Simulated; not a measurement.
# Ba2CuBrO2, PBE0: a self-consistent calculation at fixed positions

Program: an electronic-structure code (development build), plane waves with its own PAW datasets. The cell is a known structure type with other elements put in, then strained and with its atoms displaced. It was generated, and needn't be a real material.

## Input

Lengths are in Å, energies in eV and positions fractional. Keys for the starting density, mixing and convergence are left out.

```yaml
crystal:
  lattice:
    - [2.162313, 3.700766, 0.003288]
    - [-2.109566, 3.670312, 0.011166]
    - [-0.035178, -2.438389, 9.581824]
  atoms:
    - { symbol: Ba, position: [0.239399, 0.251536, 0.761845] }
    - { symbol: Ba, position: [0.737791, 0.740494, 0.233506] }
    - { symbol: Cu, position: [0.48551, 0.496008, 0.498621], spin: 1.0 }
    - { symbol: Br, position: [0.980898, 0.009212, 0.002533] }
    - { symbol: O, position: [0.435045, 0.433617, 0.308245] }
    - { symbol: O, position: [0.580961, 0.554606, 0.688312] }
kpoints:
  mp_grid: { grid: [3, 3, 1], shift: [0, 0, 0] }
magnetization:
  spin_polarized: true
scf:
  occupations: { method: fermi_dirac, width: 0.0243 }
hamiltonian:
  pseudopotentials: { kind: paw }
  xc: pbe0
basis:
  ecutwfc: 420
```

## Result

The hybrid ran on the mesh above. Its free energy and density were then corrected to a 5×5×2 mesh, by adding the change that a PBE run showed between the two meshes.

- Free energy: -22458.1393 eV per cell, -3743.0232 eV per atom (its zero depends on the PAW datasets)
- Valence electrons: 58
- k-points at the start of the run: 5
- Spin: collinear, with every site's spin moment under 0.01 μB

Electrons near each atom are the smooth valence density's integral over a sphere (radii in Å: Ba 1.40, Cu 1.40, Br 1.40, O 0.95). The spheres may overlap, only waves up to 11 Å⁻¹ are summed, and the values aren't ionic charges.

| Atom | Electrons |
|---|---|
| Ba 1 | 7.41 |
| Ba 2 | 7.41 |
| Cu 3 | 19.11 |
| Br 4 | 6.17 |
| O 5 | 5.69 |
| O 6 | 5.70 |

Long-wave Fourier components of the smooth valence density, as its integral over the cell times exp(-iG·r), in electrons:

| h k l | d, Å | Re | Im |
|---|---|---|---|
| 0 0 1 | 9.586 | -14.8 | -0.30 |
| 0 0 2 | 4.793 | 1.46 | -0.41 |
| 1 0 0 | 3.688 | -21.1 | -0.49 |
| 1 1 -1 | 3.654 | -21.8 | -1.18 |
| 0 1 0 | 3.646 | -21.7 | -0.98 |
| 1 0 -1 | 3.602 | 17.8 | 0.84 |
| 1 1 0 | 3.573 | 17.0 | 1.09 |
| 0 1 -1 | 3.554 | 17.3 | 0.18 |
| 1 0 1 | 3.301 | 25.8 | 2.58 |
| 0 1 1 | 3.278 | 26.4 | 0.57 |
| 1 1 -2 | 3.274 | 26.5 | 2.33 |
| 0 0 3 | 3.196 | -5.17 | -0.35 |
| 1 0 -2 | 3.125 | -9.63 | -0.92 |
| 1 1 1 | 3.109 | -8.30 | -1.82 |

This state isn't known to be the ground state.
